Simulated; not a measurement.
# NaB, PBE0: a self-consistent calculation at fixed positions

Program: an electronic-structure code (development build), plane waves with its own PAW datasets. The cell is a known structure type with other elements put in, at an estimated volume. It was generated, and needn't be a real material.

## Input

Lengths are in Å, energies in eV and positions fractional. Keys for the starting density, mixing and convergence are left out.

```yaml
crystal:
  lattice:
    - [0.0, 2.469719, 2.469719]
    - [2.469719, 0.0, 2.469719]
    - [2.469719, 2.469719, 0.0]
  atoms:
    - { symbol: Na, position: [0.0, 0.0, 0.0] }
    - { symbol: B, position: [0.5, 0.5, 0.5] }
kpoints:
  mp_grid: { grid: [4, 4, 4], shift: [0, 0, 0] }
magnetization:
  spin_polarized: false
scf:
  occupations: { method: fermi_dirac, width: 0.0406 }
hamiltonian:
  pseudopotentials: { kind: paw }
  xc: pbe0
basis:
  ecutwfc: 420
```

## Result

The hybrid ran on the mesh above. Its free energy and density were then corrected to a 6×6×6 mesh, by adding the change that a PBE run showed between the two meshes.

- Free energy: -1638.3067 eV per cell, -819.1534 eV per atom (its zero depends on the PAW datasets)
- Valence electrons: 12
- k-points at the start of the run: 8
- Spin: not polarised

Electrons near each atom are the smooth valence density's integral over a sphere (radii in Å: Na 1.40, B 1.15). The spheres may overlap, only waves up to 11 Å⁻¹ are summed, and the values aren't ionic charges.

| Atom | Electrons |
|---|---|
| Na 1 | 8.66 |
| B 2 | 2.16 |

Long-wave Fourier components of the smooth valence density, as its integral over the cell times exp(-iG·r), in electrons:

| h k l | d, Å | Re | Im |
|---|---|---|---|
| 0 0 1 | 2.852 | 5.41 | 0.00 |
| 0 1 0 | 2.852 | 5.41 | 0.00 |
| 1 0 0 | 2.852 | 5.41 | 0.00 |
| 1 1 1 | 2.852 | 5.41 | 0.00 |
| 0 1 1 | 2.470 | 6.84 | 0.00 |
| 1 0 1 | 2.470 | 6.84 | 0.00 |
| 1 1 0 | 2.470 | 6.84 | 0.00 |
| 0 1 -1 | 1.746 | 4.95 | 0.00 |
| 1 0 -1 | 1.746 | 4.95 | 0.00 |
| 1 1 2 | 1.746 | 4.95 | 0.00 |
| 1 2 1 | 1.746 | 4.95 | 0.00 |
| 1 -1 0 | 1.746 | 4.95 | 0.00 |
| 2 1 1 | 1.746 | 4.95 | 0.00 |
| 0 1 2 | 1.489 | 3.92 | 0.00 |

This state isn't known to be the ground state.
